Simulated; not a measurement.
# LaNi2Si2, r2SCANh: a self-consistent calculation at fixed positions

Program: an electronic-structure code (development build), plane waves with its own PAW datasets. The cell is a known structure type with other elements put in, then strained and with its atoms displaced. It was generated, and needn't be a real material.

## Input

Lengths are in Å, energies in eV and positions fractional. Keys for the starting density, mixing and convergence are left out.

```yaml
crystal:
  lattice:
    - [-0.106988, 4.258547, -0.135848]
    - [4.229958, -0.106988, 0.041372]
    - [2.012704, 2.235957, -4.975171]
  atoms:
    - { symbol: La, position: [0.920175, 0.945735, 0.03528] }
    - { symbol: Ni, position: [0.769667, 0.274143, 0.511993], spin: 2.0 }
    - { symbol: Ni, position: [0.268177, 0.783014, 0.418577], spin: 2.0 }
    - { symbol: Si, position: [0.32898, 0.315491, 0.252966] }
    - { symbol: Si, position: [0.587133, 0.660696, 0.777184] }
kpoints:
  mp_grid: { grid: [3, 3, 2], shift: [0, 0, 0] }
magnetization:
  spin_polarized: true
scf:
  occupations: { method: fermi_dirac }
hamiltonian:
  pseudopotentials: { kind: paw }
  xc: r2scanh
basis:
  ecutwfc: 500
```

## Result

The hybrid ran on the mesh above. Its free energy and density were then corrected to a 5×5×4 mesh, by adding the change that an r2SCAN run showed between the two meshes.

- Free energy: -19232.6887 eV per cell, -3846.5377 eV per atom (its zero depends on the PAW datasets)
- Valence electrons: 55
- k-points at the start of the run: 10
- Spin: collinear
- Total spin moment of the cell: about 0.1 μB

Electrons near each atom are the smooth valence density's integral over a sphere (radii in Å: La 1.40, Ni 1.38, Si 1.40). The spheres may overlap, only waves up to 11 Å⁻¹ are summed, and the values aren't ionic charges. The spin moments are the program's own, from other spheres that don't overlap.

| Atom | Electrons | Spin moment, μB |
|---|---|---|
| La 1 | 8.27 | 0.00 |
| Ni 2 | 17.75 | 0.03 |
| Ni 3 | 17.90 | 0.07 |
| Si 4 | 3.83 | 0.00 |
| Si 5 | 3.35 | -0.01 |

Long-wave Fourier components of the smooth valence density, as its integral over the cell times exp(-iG·r), in electrons:

| h k l | d, Å | Re | Im |
|---|---|---|---|
| 0 0 1 | 4.920 | -22.7 | -8.35 |
| 1 0 1 | 3.994 | -6.32 | 0.25 |
| 0 1 0 | 3.907 | 4.56 | 1.67 |
| 0 1 1 | 3.858 | 10.2 | 1.07 |
| 1 0 0 | 3.813 | 2.60 | 2.03 |
| 1 -1 0 | 3.073 | -21.4 | -0.59 |
| 1 1 1 | 2.924 | -21.2 | 4.78 |
| 1 0 2 | 2.680 | 17.7 | 4.79 |
| 1 -1 1 | 2.678 | 26.3 | 6.50 |
| 0 1 -1 | 2.613 | -3.81 | 5.00 |
| 0 1 2 | 2.570 | -9.70 | -3.74 |
| 1 1 2 | 2.550 | 24.1 | 4.02 |
| 1 -1 -1 | 2.540 | 26.8 | -2.66 |
| 1 0 -1 | 2.520 | 9.42 | -0.27 |

This state isn't known to be the ground state.
